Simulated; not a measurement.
# Ag2Te4In2, PBE: a self-consistent calculation at fixed positions

Program: an electronic-structure code (development build), plane waves with its own PAW datasets. The cell is a known structure type with other elements put in, at an estimated volume. It was generated, and needn't be a real material.

## Input

Lengths are in Å, energies in eV and positions fractional. Keys for the starting density, mixing and convergence are left out.

```yaml
crystal:
  lattice:
    - [0.0, 6.209124, 0.0]
    - [6.209124, 0.0, 0.0]
    - [3.104562, 3.104562, -6.212144]
  atoms:
    - { symbol: Ag, position: [0.0, 0.0, 0.0] }
    - { symbol: Ag, position: [0.75, 0.25, 0.5] }
    - { symbol: Te, position: [0.375, 0.35, 0.75] }
    - { symbol: Te, position: [0.65, 0.125, 0.25] }
    - { symbol: Te, position: [0.875, 0.9, 0.75] }
    - { symbol: Te, position: [0.1, 0.625, 0.25] }
    - { symbol: In, position: [0.5, 0.5, 0.0] }
    - { symbol: In, position: [0.25, 0.75, 0.5] }
kpoints:
  mp_grid: { grid: [3, 3, 3], shift: [0.0, 0.0, 0.0] }
magnetization:
  spin_polarized: false
scf:
  occupations: { method: gaussian, width: 0.1763 }
  lower_state_search: "off"
hamiltonian:
  pseudopotentials: { kind: paw }
  xc: pbe
basis:
  ecutwfc: 420
```

## Result

- Free energy: -54297.7711 eV per cell, -6787.2214 eV per atom (its zero depends on the PAW datasets)
- Energy extrapolated to zero smearing: -54297.7672 eV per cell
- Valence electrons: 128
- k-points at the start of the run: 6
- Spin: not polarised

Electrons near each atom are the smooth valence density's integral over a sphere (radii in Å: Ag 1.40, Te 1.40, In 1.40). The spheres may overlap, only waves up to 11 Å⁻¹ are summed, and the values aren't ionic charges.

| Atom | Electrons |
|---|---|
| Ag 1 | 18.33 |
| Ag 2 | 18.33 |
| Te 3 | 14.26 |
| Te 4 | 14.26 |
| Te 5 | 14.26 |
| Te 6 | 14.26 |
| In 7 | 11.50 |
| In 8 | 11.50 |

Long-wave Fourier components of the smooth valence density, as its integral over the cell times exp(-iG·r), in electrons:

| h k l | d, Å | Re | Im |
|---|---|---|---|
| 0 1 0 | 5.554 | 8.91 | -8.91 |
| 0 1 1 | 5.554 | 8.91 | 8.91 |
| 1 0 0 | 5.554 | 8.91 | 8.91 |
| 1 0 1 | 5.554 | 8.91 | -8.91 |
| 1 1 0 | 3.585 | 45.5 | 42.7 |
| 1 1 2 | 3.585 | 45.5 | -42.7 |
| 1 -1 1 | 3.585 | 45.5 | 42.7 |
| 1 -1 -1 | 3.585 | 45.5 | -42.7 |
| 0 1 2 | 3.445 | 3.16 | -3.16 |
| 0 1 -1 | 3.445 | 3.16 | 3.16 |
| 1 0 2 | 3.445 | 3.16 | 3.16 |
| 1 0 -1 | 3.445 | 3.16 | -3.16 |
| 0 0 2 | 3.106 | 2.69 | 0.00 |
| 0 2 1 | 3.105 | 3.59 | 0.00 |

This state isn't known to be the ground state.
